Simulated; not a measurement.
# Se4Er2Rb2, PBE +U: a self-consistent calculation at fixed positions

Program: an electronic-structure code (development build), plane waves with its own PAW datasets. The cell is a known structure type with other elements put in, at an estimated volume. It was generated, and needn't be a real material.

## Input

Lengths are in Å, energies in eV and positions fractional. Keys for the starting density, mixing and convergence are left out.

```yaml
crystal:
  lattice:
    - [0.0, 7.39243349, 0.0]
    - [4.2680259, 0.0, 0.0]
    - [0.0, -2.4641445, 7.86046171]
  atoms:
    - { symbol: Se, position: [0.2337, 0.0, 0.7011], spin: 0.0 }
    - { symbol: Se, position: [0.7337, 0.5, 0.7011], spin: 0.0 }
    - { symbol: Se, position: [0.2663, 0.5, 0.2989], spin: 0.0 }
    - { symbol: Se, position: [0.7663, 0.0, 0.2989], spin: 0.0 }
    - { symbol: Er, position: [0.0, 0.5, 0.5], spin: 3.0 }
    - { symbol: Er, position: [0.5, 0.0, 0.5], spin: -3.0 }
    - { symbol: Rb, position: [0.0, 0.0, 0.0], spin: 0.0 }
    - { symbol: Rb, position: [0.5, 0.5, 0.0], spin: 0.0 }
kpoints:
  mp_grid: { grid: [3, 4, 3], shift: [0.5, 0.0, 0.0] }
magnetization:
  spin_polarized: true
scf:
  occupations: { method: fermi_dirac }
hamiltonian:
  pseudopotentials: { kind: paw }
  xc: pbe
  hubbard:
    projectors: all-electron-ortho-atomic
    sites: [{ species: Er, l: f, u_eff: 5.46 }]
basis:
  ecutwfc: 420
```

## Result

- Free energy: -52597.6431 eV per cell, -6574.7054 eV per atom (its zero depends on the PAW datasets)
- Energy extrapolated to zero smearing: -52597.6412 eV per cell
- Valence electrons: 126
- k-points at the start of the run: 15
- Spin: collinear
- Total spin moment of the cell: about 0.0 μB

Electrons near each atom are the smooth valence density's integral over a sphere (radii in Å: Se 1.40, Er 1.40, Rb 1.40). The spheres may overlap, only waves up to 11 Å⁻¹ are summed, and the values aren't ionic charges. The spin moments are the program's own, from other spheres that don't overlap.

| Atom | Electrons | Spin moment, μB |
|---|---|---|
| Se 1 | 15.10 | 0.00 |
| Se 2 | 15.10 | 0.00 |
| Se 3 | 15.10 | 0.00 |
| Se 4 | 15.10 | 0.00 |
| Er 5 | 19.64 | 2.98 |
| Er 6 | 19.64 | -2.98 |
| Rb 7 | 7.45 | 0.00 |
| Rb 8 | 7.45 | 0.00 |

Long-wave Fourier components of the smooth valence density, as its integral over the cell times exp(-iG·r), in electrons:

| h k l | d, Å | Re | Im |
|---|---|---|---|
| 0 0 1 | 7.861 | -43.2 | 0.00 |
| 0 0 2 | 3.930 | 2.51 | 0.00 |
| 1 1 0 | 3.652 | -16.5 | 0.00 |
| 1 -1 0 | 3.652 | -16.5 | 0.00 |
| 2 0 -1 | 3.652 | -16.5 | 0.00 |
| 1 1 -1 | 3.527 | -5.78 | 0.00 |
| 1 -1 -1 | 3.527 | -5.78 | 0.00 |
| 2 0 0 | 3.527 | -5.78 | 0.00 |
| 1 1 1 | 3.132 | 79.5 | 0.00 |
| 1 -1 1 | 3.132 | 79.5 | 0.00 |
| 2 0 -2 | 3.132 | 79.5 | 0.00 |
| 1 1 -2 | 2.909 | 0.93 | 0.00 |
| 1 -1 -2 | 2.909 | 0.93 | 0.00 |
| 2 0 1 | 2.909 | 0.93 | 0.00 |

This state isn't known to be the ground state. An open f shell has many self-consistent states, and a run often ends in a higher one.
